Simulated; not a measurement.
# LaCo2B2, PBE: a self-consistent calculation at fixed positions

Program: an electronic-structure code (development build), plane waves with its own PAW datasets. The cell matches entry 1510997 of the Crystallography Open Database, at 0.982 times its volume per atom.

## Input

Lengths are in Å, energies in eV and positions fractional. Keys for the starting density, mixing and convergence are left out.

```yaml
crystal:
  lattice:
    - [0.0, 3.597003, 0.0]
    - [3.597003, 0.0, 0.0]
    - [1.798502, 1.798502, -5.080993]
  atoms:
    - { symbol: La, position: [0.0, 0.0, 0.0] }
    - { symbol: Co, position: [0.75, 0.25, 0.5] }
    - { symbol: Co, position: [0.25, 0.75, 0.5] }
    - { symbol: B, position: [0.375, 0.375, 0.25] }
    - { symbol: B, position: [0.625, 0.625, 0.75] }
kpoints:
  mp_grid: { grid: [5, 5, 4], shift: [0.5, 0.5, 0.5] }
magnetization:
  spin_polarized: false
scf:
  occupations: { method: fermi_dirac }
  lower_state_search: "off"
hamiltonian:
  pseudopotentials: { kind: paw }
  xc: pbe
basis:
  ecutwfc: 420
```

## Result

- Free energy: -16815.3101 eV per cell, -3363.0620 eV per atom (its zero depends on the PAW datasets)
- Energy extrapolated to zero smearing: -16815.2506 eV per cell
- Valence electrons: 51
- k-points at the start of the run: 30
- Spin: not polarised

Electrons near each atom are the smooth valence density's integral over a sphere (radii in Å: La 1.40, Co 1.39, B 1.15). The spheres may overlap, only waves up to 11 Å⁻¹ are summed, and the values aren't ionic charges.

| Atom | Electrons |
|---|---|
| La 1 | 8.42 |
| Co 2 | 16.97 |
| Co 3 | 16.97 |
| B 4 | 2.72 |
| B 5 | 2.72 |

Long-wave Fourier components of the smooth valence density, as its integral over the cell times exp(-iG·r), in electrons:

| h k l | d, Å | Re | Im |
|---|---|---|---|
| 0 0 1 | 5.081 | -22.9 | 0.00 |
| 0 1 0 | 3.391 | 2.59 | 0.00 |
| 0 1 1 | 3.391 | 2.59 | 0.00 |
| 1 0 0 | 3.391 | 2.59 | 0.00 |
| 1 0 1 | 3.391 | 2.59 | 0.00 |
| 1 1 1 | 2.543 | -18.0 | 0.00 |
| 1 -1 0 | 2.543 | -18.0 | 0.00 |
| 0 0 2 | 2.541 | 23.6 | 0.00 |
| 0 1 2 | 2.466 | 3.97 | 0.00 |
| 0 1 -1 | 2.466 | 3.97 | 0.00 |
| 1 0 2 | 2.466 | 3.97 | 0.00 |
| 1 0 -1 | 2.466 | 3.97 | 0.00 |
| 1 1 0 | 2.274 | 23.3 | 0.00 |
| 1 1 2 | 2.274 | 23.3 | 0.00 |

This state isn't known to be the ground state.
